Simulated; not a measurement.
# SbNaBr6, ωPBEh: a self-consistent calculation at fixed positions

Program: an electronic-structure code (development build), plane waves with its own PAW datasets. The cell is a known structure type with other elements put in, at an estimated volume. It was generated, and needn't be a real material.

## Input

Lengths are in Å, energies in eV and positions fractional. Keys for the starting density, mixing and convergence are left out.

```yaml
crystal:
  lattice:
    - [0.0, 5.164671, 5.164671]
    - [5.164671, 0.0, 5.164671]
    - [5.164671, 5.164671, 0.0]
  atoms:
    - { symbol: Sb, position: [0.0, 0.0, 0.0] }
    - { symbol: Na, position: [0.5, 0.5, 0.5] }
    - { symbol: Br, position: [0.774, 0.226, 0.226] }
    - { symbol: Br, position: [0.226, 0.774, 0.226] }
    - { symbol: Br, position: [0.226, 0.774, 0.774] }
    - { symbol: Br, position: [0.774, 0.226, 0.774] }
    - { symbol: Br, position: [0.226, 0.226, 0.774] }
    - { symbol: Br, position: [0.774, 0.774, 0.226] }
kpoints:
  mp_grid: { grid: [2, 2, 2], shift: [0, 0, 0] }
magnetization:
  spin_polarized: false
scf:
  occupations: { method: fermi_dirac }
hamiltonian:
  pseudopotentials: { kind: paw }
  xc: wpbeh
basis:
  ecutwfc: 420
```

## Result

The hybrid ran on the mesh above. Its free energy and density were then corrected to a 3×3×3 mesh, by adding the change that a PBE run showed between the two meshes.

- Free energy: -24682.0806 eV per cell, -3085.2601 eV per atom (its zero depends on the PAW datasets)
- Valence electrons: 66
- k-points at the start of the run: 3
- Spin: not polarised

Electrons near each atom are the smooth valence density's integral over a sphere (radii in Å: Sb 1.40, Na 1.40, Br 1.40). The spheres may overlap, only waves up to 11 Å⁻¹ are summed, and the values aren't ionic charges.

| Atom | Electrons |
|---|---|
| Sb 1 | 13.82 |
| Na 2 | 8.25 |
| Br 3 | 6.28 |
| Br 4 | 6.28 |
| Br 5 | 6.28 |
| Br 6 | 6.28 |
| Br 7 | 6.28 |
| Br 8 | 6.28 |

Long-wave Fourier components of the smooth valence density, as its integral over the cell times exp(-iG·r), in electrons:

| h k l | d, Å | Re | Im |
|---|---|---|---|
| 0 0 1 | 5.964 | 9.68 | 0.00 |
| 0 1 0 | 5.964 | 9.68 | 0.00 |
| 1 0 0 | 5.964 | 9.68 | 0.00 |
| 1 1 1 | 5.964 | 9.68 | 0.00 |
| 0 1 1 | 5.165 | 30.3 | 0.00 |
| 1 0 1 | 5.165 | 30.3 | 0.00 |
| 1 1 0 | 5.165 | 30.3 | 0.00 |
| 0 1 -1 | 3.652 | 9.94 | 0.00 |
| 1 0 -1 | 3.652 | 9.94 | 0.00 |
| 1 1 2 | 3.652 | 9.94 | 0.00 |
| 1 2 1 | 3.652 | 9.94 | 0.00 |
| 1 -1 0 | 3.652 | 9.94 | 0.00 |
| 2 1 1 | 3.652 | 9.94 | 0.00 |
| 0 1 2 | 3.114 | 1.41 | 0.00 |

This state isn't known to be the ground state.
